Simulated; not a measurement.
# Rh2La2Sn4, RPBE: a self-consistent calculation at fixed positions

Program: an electronic-structure code (development build), plane waves with its own PAW datasets. The cell is a known structure type with other elements put in, at an estimated volume. It was generated, and needn't be a real material.

## Input

Lengths are in Å, energies in eV and positions fractional. Keys for the starting density, mixing and convergence are left out.

```yaml
crystal:
  lattice:
    - [4.495627, 0.0, 0.0]
    - [2.247813, -5.144093, 0.0]
    - [0.0, 0.0, -7.975174]
  atoms:
    - { symbol: Rh, position: [0.78927, 0.42146, 0.75] }
    - { symbol: Rh, position: [0.21073, 0.57854, 0.25] }
    - { symbol: La, position: [0.06437, 0.87126, 0.75] }
    - { symbol: La, position: [0.93563, 0.12874, 0.25] }
    - { symbol: Sn, position: [0.35174, 0.29652, 0.94903] }
    - { symbol: Sn, position: [0.64826, 0.70348, 0.44903] }
    - { symbol: Sn, position: [0.64826, 0.70348, 0.05097] }
    - { symbol: Sn, position: [0.35174, 0.29652, 0.55097] }
kpoints:
  mp_grid: { grid: [5, 4, 3], shift: [0.0, 0.5, 0.0] }
magnetization:
  spin_polarized: false
scf:
  occupations: { method: gaussian, width: 0.0642 }
  lower_state_search: "off"
hamiltonian:
  pseudopotentials: { kind: paw }
  xc: rpbe
basis:
  ecutwfc: 420
```

## Result

- Free energy: -49476.5527 eV per cell, -6184.5691 eV per atom (its zero depends on the PAW datasets)
- Energy extrapolated to zero smearing: -49476.5502 eV per cell
- Valence electrons: 112
- k-points at the start of the run: 20
- Spin: not polarised

Electrons near each atom are the smooth valence density's integral over a sphere (radii in Å: Rh 1.40, La 1.40, Sn 1.40). The spheres may overlap, only waves up to 11 Å⁻¹ are summed, and the values aren't ionic charges.

| Atom | Electrons |
|---|---|
| Rh 1 | 16.33 |
| Rh 2 | 16.33 |
| La 3 | 8.28 |
| La 4 | 8.28 |
| Sn 5 | 12.34 |
| Sn 6 | 12.34 |
| Sn 7 | 12.34 |
| Sn 8 | 12.34 |

Long-wave Fourier components of the smooth valence density, as its integral over the cell times exp(-iG·r), in electrons:

| h k l | d, Å | Re | Im |
|---|---|---|---|
| 0 1 0 | 5.144 | -28.2 | 0.00 |
| 0 1 1 | 4.323 | 16.1 | 0.00 |
| 0 1 -1 | 4.323 | -16.1 | 0.00 |
| 1 0 0 | 4.120 | -6.58 | 0.00 |
| 1 1 0 | 4.120 | -6.58 | 0.00 |
| 0 0 2 | 3.988 | -5.85 | 0.00 |
| 1 0 1 | 3.660 | -10.3 | 0.00 |
| 1 0 -1 | 3.660 | 10.3 | 0.00 |
| 1 1 1 | 3.660 | 10.3 | 0.00 |
| 1 1 -1 | 3.660 | -10.3 | 0.00 |
| 0 1 2 | 3.152 | 6.00 | 0.00 |
| 0 1 -2 | 3.152 | 6.00 | 0.00 |
| 1 0 2 | 2.865 | -26.9 | 0.00 |
| 1 0 -2 | 2.865 | -26.9 | 0.00 |

This state isn't known to be the ground state.
